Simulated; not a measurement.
# SnLiPd2, a composed functional: a self-consistent calculation at fixed positions

Program: an electronic-structure code (development build), plane waves with its own PAW datasets. The cell is strained, with displaced atoms. It was generated, and needn't be a real material.

## Input

Lengths are in Å, energies in eV and positions fractional. Keys for the starting density, mixing and convergence are left out.

```yaml
crystal:
  lattice:
    - [0.003585, 3.183878, 3.164469]
    - [3.176226, 0.001711, 3.166343]
    - [3.161545, 3.171073, 0.016391]
  atoms:
    - { symbol: Sn, position: [0.993893, 0.999816, 0.012543] }
    - { symbol: Li, position: [0.503496, 0.501738, 0.486431] }
    - { symbol: Pd, position: [0.272297, 0.245917, 0.238867] }
    - { symbol: Pd, position: [0.750554, 0.748089, 0.743595] }
kpoints:
  mp_grid: { grid: [5, 5, 5], shift: [0.5, 0.0, 0.5] }
magnetization:
  spin_polarized: false
scf:
  occupations: { method: cold, width: 0.0736 }
  lower_state_search: "off"
hamiltonian:
  pseudopotentials: { kind: paw }
  xc:
    exchange: { pbe: { weight: 1.0, kappa: 1.069, mu: 0.119 } }
    correlation: pbesol
basis:
  ecutwfc: 420
```

## Result

- Free energy: -19961.1531 eV per cell, -4990.2883 eV per atom (its zero depends on the PAW datasets)
- Energy extrapolated to zero smearing: -19961.1523 eV per cell
- Valence electrons: 53
- k-points at the start of the run: 63
- Spin: not polarised

Electrons near each atom are the smooth valence density's integral over a sphere (radii in Å: Sn 1.40, Li 1.40, Pd 1.40). The spheres may overlap, only waves up to 11 Å⁻¹ are summed, and the values aren't ionic charges.

| Atom | Electrons |
|---|---|
| Sn 1 | 12.41 |
| Li 2 | 2.95 |
| Pd 3 | 17.32 |
| Pd 4 | 17.31 |

Long-wave Fourier components of the smooth valence density, as its integral over the cell times exp(-iG·r), in electrons:

| h k l | d, Å | Re | Im |
|---|---|---|---|
| 1 1 1 | 3.665 | 8.62 | -0.48 |
| 0 1 0 | 3.663 | 7.55 | 0.04 |
| 1 0 0 | 3.660 | 5.52 | 0.54 |
| 0 0 1 | 3.640 | 7.71 | -0.90 |
| 1 0 1 | 3.177 | -13.8 | 0.18 |
| 0 1 1 | 3.167 | -13.8 | -2.33 |
| 1 1 0 | 3.157 | -13.7 | 1.56 |
| 1 -1 0 | 2.247 | 24.8 | -1.36 |
| 2 1 1 | 2.244 | 24.8 | -1.16 |
| 1 2 1 | 2.242 | 24.9 | 0.20 |
| 1 1 2 | 2.239 | 24.7 | 0.50 |
| 0 1 -1 | 2.234 | 24.7 | -0.30 |
| 1 0 -1 | 2.229 | 24.5 | -1.64 |
| 2 0 1 | 1.917 | 5.12 | -0.22 |

This state isn't known to be the ground state.
